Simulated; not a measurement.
# Ba2Ti2O6, r2SCAN +U: a self-consistent calculation at fixed positions

Program: an electronic-structure code (development build), plane waves with its own PAW datasets. The cell matches entry 9014743 of the Crystallography Open Database, at 1.003 times its volume per atom.

## Input

Lengths are in Å, energies in eV and positions fractional. Keys for the starting density, mixing and convergence are left out.

```yaml
crystal:
  lattice:
    - [4.018701, 0.01123076, 4.00741018]
    - [0.01126079, 4.00742019, 0.0]
    - [3.99617942, -0.01123076, -4.00741018]
  atoms:
    - { symbol: Ba, position: [0.0, 0.0, 0.0] }
    - { symbol: Ba, position: [0.5, 0.0, 0.5] }
    - { symbol: Ti, position: [0.4872, 0.4872, 0.0] }
    - { symbol: Ti, position: [0.9872, 0.4872, 0.5] }
    - { symbol: O, position: [0.2651, 0.5109, 0.2458] }
    - { symbol: O, position: [0.7651, 0.5109, 0.7458] }
    - { symbol: O, position: [0.2651, 0.5109, 0.7542] }
    - { symbol: O, position: [0.7651, 0.5109, 0.2542] }
    - { symbol: O, position: [0.0109, 0.0193, 0.5] }
    - { symbol: O, position: [0.5109, 0.0193, 0.0] }
kpoints:
  mp_grid: { grid: [3, 5, 3], shift: [0.0, 0.5, 0.0] }
magnetization:
  spin_polarized: true
scf:
  occupations: { method: fermi_dirac }
hamiltonian:
  pseudopotentials: { kind: paw }
  xc: r2scan
  hubbard:
    projectors: all-electron-ortho-atomic
    sites: [{ species: Ti, l: d, u_eff: 3.25 }]
basis:
  ecutwfc: 500
```

## Result

- Free energy: -20362.0885 eV per cell, -2036.2088 eV per atom (its zero depends on the PAW datasets)
- Energy extrapolated to zero smearing: -20362.0885 eV per cell
- Valence electrons: 80
- k-points at the start of the run: 16
- Spin: collinear, with every site's spin moment under 0.01 μB

Electrons near each atom are the smooth valence density's integral over a sphere (radii in Å: Ba 1.40, Ti 1.40, O 0.95). The spheres may overlap, only waves up to 11 Å⁻¹ are summed, and the values aren't ionic charges.

| Atom | Electrons |
|---|---|
| Ba 1 | 7.44 |
| Ba 2 | 7.44 |
| Ti 3 | 11.78 |
| Ti 4 | 11.78 |
| O 5 | 5.77 |
| O 6 | 5.77 |
| O 7 | 5.77 |
| O 8 | 5.77 |
| O 9 | 5.77 |
| O 10 | 5.77 |

Long-wave Fourier components of the smooth valence density, as its integral over the cell times exp(-iG·r), in electrons:

| h k l | d, Å | Re | Im |
|---|---|---|---|
| 1 0 -1 | 4.007 | -16.9 | -1.25 |
| 1 0 1 | 4.007 | -16.9 | -1.25 |
| 0 1 0 | 4.007 | -16.9 | -1.25 |
| 2 0 0 | 2.838 | 11.0 | 4.39 |
| 1 1 1 | 2.838 | 11.0 | 4.39 |
| 1 1 -1 | 2.838 | 11.0 | 4.39 |
| 0 0 2 | 2.830 | 10.9 | 0.00 |
| 1 -1 -1 | 2.830 | 10.9 | 0.00 |
| 1 -1 1 | 2.830 | 10.9 | 0.00 |
| 2 1 0 | 2.320 | 14.0 | -8.48 |
| 0 1 2 | 2.312 | 14.3 | -2.84 |
| 0 1 -2 | 2.312 | 14.3 | -2.84 |
| 2 -1 0 | 2.312 | 14.3 | -2.84 |
| 2 0 -2 | 2.004 | 29.4 | -1.69 |

This state isn't known to be the ground state.
